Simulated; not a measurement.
# O8Mn2W2H, a composed functional: a self-consistent calculation at fixed positions

Program: an electronic-structure code (development build), plane waves with its own PAW datasets. The cell is a crystal's, with a point defect. It was generated, and needn't be a real material.

## Input

Lengths are in Å, energies in eV and positions fractional. Keys for the starting density, mixing and convergence are left out.

```yaml
crystal:
  lattice:
    - [5.089943, -0.016626, -0.039294]
    - [-0.019868, 5.9115, -0.011599]
    - [0.040093, -0.01027, 5.045651]
  atoms:
    - { symbol: O, position: [0.255925, 0.376477, 0.113932] }
    - { symbol: O, position: [0.746407, 0.381757, 0.383945] }
    - { symbol: O, position: [0.744376, 0.617279, 0.885338] }
    - { symbol: O, position: [0.240894, 0.623604, 0.60531] }
    - { symbol: O, position: [0.201495, 0.099043, 0.557576] }
    - { symbol: O, position: [0.787676, 0.101475, 0.945144] }
    - { symbol: O, position: [0.815138, 0.894992, 0.440866] }
    - { symbol: O, position: [0.204032, 0.90478, 0.056196] }
    - { symbol: Mn, position: [0.487817, 0.679403, 0.255533] }
    - { symbol: Mn, position: [0.496418, 0.327444, 0.755522] }
    - { symbol: W, position: [0.005979, 0.1711, 0.264313] }
    - { symbol: W, position: [0.001381, 0.820216, 0.750935] }
    - { symbol: H, position: [0.031433, 0.353513, 0.739031] }
kpoints:
  mp_grid: { grid: [4, 3, 4], shift: [0.0, 0.5, 0.5] }
magnetization:
  spin_polarized: false
scf:
  occupations: { method: gaussian, width: 0.0232 }
  lower_state_search: "off"
hamiltonian:
  pseudopotentials: { kind: paw }
  xc: { exchange: b88, correlation: pbe }
basis:
  ecutwfc: 420
```

## Result

- Free energy: -33213.7108 eV per cell, -2554.9008 eV per atom (its zero depends on the PAW datasets)
- Energy extrapolated to zero smearing: -33213.7063 eV per cell
- Valence electrons: 107
- k-points at the start of the run: 24
- Spin: not polarised

Electrons near each atom are the smooth valence density's integral over a sphere (radii in Å: O 0.95, Mn 1.40, W 1.40, H 0.66). The spheres may overlap, only waves up to 11 Å⁻¹ are summed, and the values aren't ionic charges.

| Atom | Electrons |
|---|---|
| O 1 | 5.64 |
| O 2 | 5.62 |
| O 3 | 5.64 |
| O 4 | 5.69 |
| O 5 | 5.78 |
| O 6 | 5.66 |
| O 7 | 5.76 |
| O 8 | 5.73 |
| Mn 9 | 13.96 |
| Mn 10 | 14.01 |
| W 11 | 13.16 |
| W 12 | 13.27 |
| H 13 | 0.43 |

Long-wave Fourier components of the smooth valence density, as the integral over the cell of the density times exp(-iG·r), in electrons:

| h k l | d, Å | Re | Im |
|---|---|---|---|
| 0 1 0 | 5.911 | -0.39 | -0.18 |
| 1 0 0 | 5.090 | 2.78 | -1.99 |
| 0 0 1 | 5.046 | -0.97 | 0.45 |
| 1 -1 0 | 3.870 | 22.9 | -0.42 |
| 0 1 -1 | 3.845 | -0.70 | 0.54 |
| 1 1 0 | 3.845 | 23.4 | 0.11 |
| 0 1 1 | 3.830 | 0.59 | -1.77 |
| 1 0 1 | 3.584 | -2.83 | 1.08 |
| 1 0 -1 | 3.583 | -1.11 | -0.12 |
| 1 -1 1 | 3.075 | 29.5 | -0.79 |
| 1 -1 -1 | 3.067 | -30.7 | -0.93 |
| 1 1 -1 | 3.062 | 29.2 | 2.24 |
| 1 1 1 | 3.054 | -30.1 | -0.36 |
| 0 2 0 | 2.956 | -14.3 | 0.60 |

This state isn't known to be the ground state. Spin polarisation was switched off, and a magnetic state may lie much lower.
